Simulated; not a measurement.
# Fe2Sb4O8, a composed functional +U: a self-consistent calculation at fixed positions

Program: an electronic-structure code (development build), plane waves with its own PAW datasets. The cell is a known structure type with other elements put in, then strained and with its atoms displaced. It was generated, and needn't be a real material.

## Input

Lengths are in Å, energies in eV and positions fractional. Keys for the starting density, mixing and convergence are left out.

```yaml
crystal:
  lattice:
    - [-0.033474, 4.637274, 4.547779]
    - [4.6227, -0.066789, 4.581094]
    - [4.582368, 4.630257, -0.026457]
  atoms:
    - { symbol: Fe, position: [0.068201, 0.129121, 0.148057] }
    - { symbol: Fe, position: [0.895227, 0.837041, 0.887594] }
    - { symbol: Sb, position: [0.462954, 0.533247, 0.528296] }
    - { symbol: Sb, position: [0.970738, 0.485076, 0.538971] }
    - { symbol: Sb, position: [0.540511, 0.473457, 0.995762] }
    - { symbol: Sb, position: [0.487642, 0.966059, 0.514525] }
    - { symbol: O, position: [0.285458, 0.288709, 0.261722] }
    - { symbol: O, position: [0.272414, 0.680463, 0.830483] }
    - { symbol: O, position: [0.239976, 0.240654, 0.725396] }
    - { symbol: O, position: [0.729197, 0.25195, 0.761167] }
    - { symbol: O, position: [0.705813, 0.249436, 0.271825] }
    - { symbol: O, position: [0.736013, 0.777134, 0.702143] }
    - { symbol: O, position: [0.275623, 0.715394, 0.245872] }
    - { symbol: O, position: [0.693704, 0.708979, 0.351084] }
kpoints:
  mp_grid: { grid: [4, 4, 4], shift: [0.0, 0.5, 0.0] }
magnetization:
  spin_polarized: false
scf:
  occupations: { method: fermi_dirac, width: 0.0173 }
  lower_state_search: "off"
hamiltonian:
  pseudopotentials: { kind: paw }
  xc: { exchange: { rpbe: 0.14, b88: 0.86 }, correlation: lyp }
  hubbard:
    projectors: all-electron-ortho-atomic
    sites: [{ species: Fe, l: d, u_eff: 4.38 }]
basis:
  ecutwfc: 420
```

## Result

- Free energy: -39507.9973 eV per cell, -2821.9998 eV per atom (its zero depends on the PAW datasets)
- Energy extrapolated to zero smearing: -39507.9971 eV per cell
- Valence electrons: 140
- k-points at the start of the run: 32
- Spin: not polarised

Electrons near each atom are the smooth valence density's integral over a sphere (radii in Å: Fe 1.40, Sb 1.40, O 0.95). The spheres may overlap, only waves up to 11 Å⁻¹ are summed, and the values aren't ionic charges.

| Atom | Electrons |
|---|---|
| Fe 1 | 15.14 |
| Fe 2 | 15.08 |
| Sb 3 | 13.45 |
| Sb 4 | 13.25 |
| Sb 5 | 13.47 |
| Sb 6 | 13.41 |
| O 7 | 5.72 |
| O 8 | 5.76 |
| O 9 | 5.66 |
| O 10 | 5.69 |
| O 11 | 5.72 |
| O 12 | 5.75 |
| O 13 | 5.62 |
| O 14 | 5.93 |

Eigenvalues of the Hubbard occupation matrices (for one spin):

- Fe 1 3d: 0.12 0.16 0.98 0.99 1.00
- Fe 2 3d: 0.11 0.22 0.98 0.99 0.99

Long-wave Fourier components of the smooth valence density, as its integral over the cell times exp(-iG·r), in electrons:

| h k l | d, Å | Re | Im |
|---|---|---|---|
| 0 1 0 | 5.389 | -12.2 | 2.94 |
| 1 0 0 | 5.338 | -7.04 | 3.76 |
| 0 0 1 | 5.328 | -8.36 | 4.61 |
| 1 1 1 | 5.287 | 13.8 | 1.29 |
| 1 0 1 | 4.666 | 5.05 | 0.93 |
| 0 1 1 | 4.619 | -5.36 | -7.47 |
| 1 1 0 | 4.577 | 4.88 | -3.34 |
| 1 -1 0 | 3.309 | 21.8 | 4.89 |
| 0 1 -1 | 3.289 | 22.4 | 0.90 |
| 1 1 2 | 3.257 | -25.6 | -1.13 |
| 1 2 1 | 3.253 | -25.4 | -12.7 |
| 1 0 -1 | 3.249 | 25.1 | 0.46 |
| 2 1 1 | 3.247 | -22.7 | -6.99 |
| 1 -1 1 | 2.829 | 28.0 | -8.61 |

This state isn't known to be the ground state.
